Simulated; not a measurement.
# Na4O8Cr2, r2SCAN: a self-consistent calculation at fixed positions

Program: an electronic-structure code (development build), plane waves with its own PAW datasets. The cell is strained, with displaced atoms. It was generated, and needn't be a real material.

## Input

Lengths are in Å, energies in eV and positions fractional. Keys for the starting density, mixing and convergence are left out.

```yaml
crystal:
  lattice:
    - [2.888704, 4.542989, -0.001501]
    - [3.192658, -4.735592, 0.065808]
    - [-0.078381, 0.051986, -7.155781]
  atoms:
    - { symbol: Na, position: [0.196955, 0.79814, 0.750672] }
    - { symbol: Na, position: [0.814552, 0.180132, 0.251524] }
    - { symbol: O, position: [0.720393, 0.777129, 0.747399] }
    - { symbol: O, position: [0.267283, 0.183133, 0.255664] }
    - { symbol: O, position: [0.807358, 0.711251, 0.26087] }
    - { symbol: O, position: [0.189261, 0.276712, 0.734442] }
    - { symbol: O, position: [0.262116, 0.730394, 0.438354] }
    - { symbol: O, position: [0.724765, 0.229513, 0.947883] }
    - { symbol: O, position: [0.724513, 0.237987, 0.549145] }
    - { symbol: O, position: [0.230594, 0.731939, 0.046081] }
    - { symbol: Na, position: [0.502153, 0.494388, 0.023666] }
    - { symbol: Na, position: [0.516175, 0.495405, 0.520861] }
    - { symbol: Cr, position: [0.864984, 0.147304, 0.770597] }
    - { symbol: Cr, position: [0.14028, 0.866747, 0.241224] }
kpoints:
  mp_grid: { grid: [4, 4, 3], shift: [0.0, 0.0, 0.0] }
magnetization:
  spin_polarized: false
scf:
  occupations: { method: fermi_dirac }
  lower_state_search: "off"
hamiltonian:
  pseudopotentials: { kind: paw }
  xc: r2scan
basis:
  ecutwfc: 500
```

## Result

- Free energy: -17272.8334 eV per cell, -1233.7738 eV per atom (its zero depends on the PAW datasets)
- Energy extrapolated to zero smearing: -17272.8330 eV per cell
- Valence electrons: 112
- k-points at the start of the run: 26
- Spin: not polarised

Electrons near each atom are the smooth valence density's integral over a sphere (radii in Å: Na 1.40, O 0.95, Cr 1.40). The spheres may overlap, only waves up to 11 Å⁻¹ are summed, and the values aren't ionic charges.

| Atom | Electrons |
|---|---|
| Na 1 | 8.33 |
| Na 2 | 8.33 |
| O 3 | 5.52 |
| O 4 | 5.70 |
| O 5 | 5.68 |
| O 6 | 5.71 |
| O 7 | 5.53 |
| O 8 | 5.72 |
| O 9 | 5.52 |
| O 10 | 5.63 |
| Na 11 | 8.33 |
| Na 12 | 8.47 |
| Cr 13 | 15.43 |
| Cr 14 | 15.73 |

Long-wave Fourier components of the smooth valence density, as its integral over the cell times exp(-iG·r), in electrons:

| h k l | d, Å | Re | Im |
|---|---|---|---|
| 0 0 1 | 7.154 | 1.01 | -0.43 |
| 0 1 0 | 5.234 | 5.58 | -0.29 |
| 1 0 0 | 4.935 | 5.85 | 0.39 |
| 1 -1 0 | 4.632 | -2.72 | -0.97 |
| 0 1 -1 | 4.277 | -8.22 | 1.60 |
| 0 1 1 | 4.173 | 11.3 | -1.75 |
| 1 0 -1 | 4.081 | 11.9 | 0.89 |
| 1 0 1 | 4.044 | -7.94 | -1.18 |
| 1 -1 1 | 3.912 | -21.5 | -0.46 |
| 1 -1 -1 | 3.864 | 18.5 | 1.54 |
| 0 0 2 | 3.577 | -24.1 | -1.48 |
| 1 1 0 | 3.035 | 44.9 | 0.67 |
| 0 1 -2 | 2.989 | -30.8 | -5.64 |
| 0 1 2 | 2.919 | -28.5 | 3.59 |

This state isn't known to be the ground state.
